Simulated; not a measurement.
# O6Ti2Ni2, PBE +U: a self-consistent calculation at fixed positions

Program: an electronic-structure code (development build), plane waves with its own PAW datasets. The cell matches entry 1535271 of the Crystallography Open Database, at 1.038 times its volume per atom.

## Input

Lengths are in Å, energies in eV and positions fractional. Keys for the starting density, mixing and convergence are left out.

```yaml
crystal:
  lattice:
    - [5.51111914, 0.0, 0.0]
    - [3.15158456, 4.5210516, 0.0]
    - [3.15158456, 1.64481036, 4.21124226]
  atoms:
    - { symbol: O, position: [0.53, 0.925, 0.215] }
    - { symbol: O, position: [0.215, 0.53, 0.925] }
    - { symbol: O, position: [0.925, 0.215, 0.53] }
    - { symbol: O, position: [0.47, 0.075, 0.785] }
    - { symbol: O, position: [0.785, 0.47, 0.075] }
    - { symbol: O, position: [0.075, 0.785, 0.47] }
    - { symbol: Ti, position: [0.142, 0.142, 0.142], spin: 1.0 }
    - { symbol: Ti, position: [0.858, 0.858, 0.858], spin: -1.0 }
    - { symbol: Ni, position: [0.352, 0.352, 0.352], spin: 2.0 }
    - { symbol: Ni, position: [0.648, 0.648, 0.648], spin: -2.0 }
kpoints:
  mp_grid: { grid: [4, 4, 4], shift: [0.0, 0.0, 0.0] }
magnetization:
  spin_polarized: true
scf:
  occupations: { method: fermi_dirac, width: 0.0425 }
hamiltonian:
  pseudopotentials: { kind: paw }
  xc: pbe
  hubbard:
    projectors: all-electron-ortho-atomic
    sites:
      - { species: Ni, l: d, u_eff: 6.69 }
      - { species: Ti, l: d, u_eff: 4.42 }
total_charge: -2
basis:
  ecutwfc: 420
```

## Result

- Free energy: -20050.9809 eV per cell, -2005.0981 eV per atom (its zero depends on the PAW datasets)
- Energy extrapolated to zero smearing: -20050.9809 eV per cell
- Valence electrons: 98
- k-points at the start of the run: 36 (the crystal's symmetry wasn't imposed)
- Spin: collinear
- Total spin moment of the cell: about 0.0 μB

Electrons near each atom are the smooth valence density's integral over a sphere (radii in Å: O 0.95, Ti 1.40, Ni 1.38). The spheres may overlap, only waves up to 11 Å⁻¹ are summed, and the values aren't ionic charges. The spin moments are the program's own, from other spheres that don't overlap.

| Atom | Electrons | Spin moment, μB |
|---|---|---|
| O 1 | 5.88 | 0.00 |
| O 2 | 5.88 | 0.00 |
| O 3 | 5.88 | 0.00 |
| O 4 | 5.88 | 0.00 |
| O 5 | 5.88 | 0.00 |
| O 6 | 5.88 | -0.01 |
| Ti 7 | 13.22 | 0.00 |
| Ti 8 | 13.22 | 0.00 |
| Ni 9 | 17.40 | 0.93 |
| Ni 10 | 17.40 | -0.93 |

Long-wave Fourier components of the smooth valence density, as its integral over the cell times exp(-iG·r), in electrons:

| h k l | d, Å | Re | Im |
|---|---|---|---|
| 1 1 1 | 4.659 | -2.63 | 0.00 |
| 0 0 1 | 4.211 | -6.11 | -0.01 |
| 1 0 0 | 4.211 | -6.10 | 0.03 |
| 0 1 0 | 4.211 | -6.08 | -0.03 |
| 1 1 0 | 3.733 | -15.7 | -0.06 |
| 0 1 1 | 3.733 | -15.7 | -0.01 |
| 1 0 1 | 3.733 | -15.7 | 0.06 |
| 1 1 2 | 2.740 | -32.2 | -0.04 |
| 2 1 1 | 2.740 | -32.2 | 0.03 |
| 1 2 1 | 2.740 | -32.2 | 0.01 |
| 1 0 -1 | 2.550 | 26.0 | 0.01 |
| 0 1 -1 | 2.550 | 26.1 | 0.00 |
| 1 -1 0 | 2.550 | 26.0 | 0.00 |
| 2 1 2 | 2.362 | 0.13 | 0.09 |

This state isn't known to be the ground state.
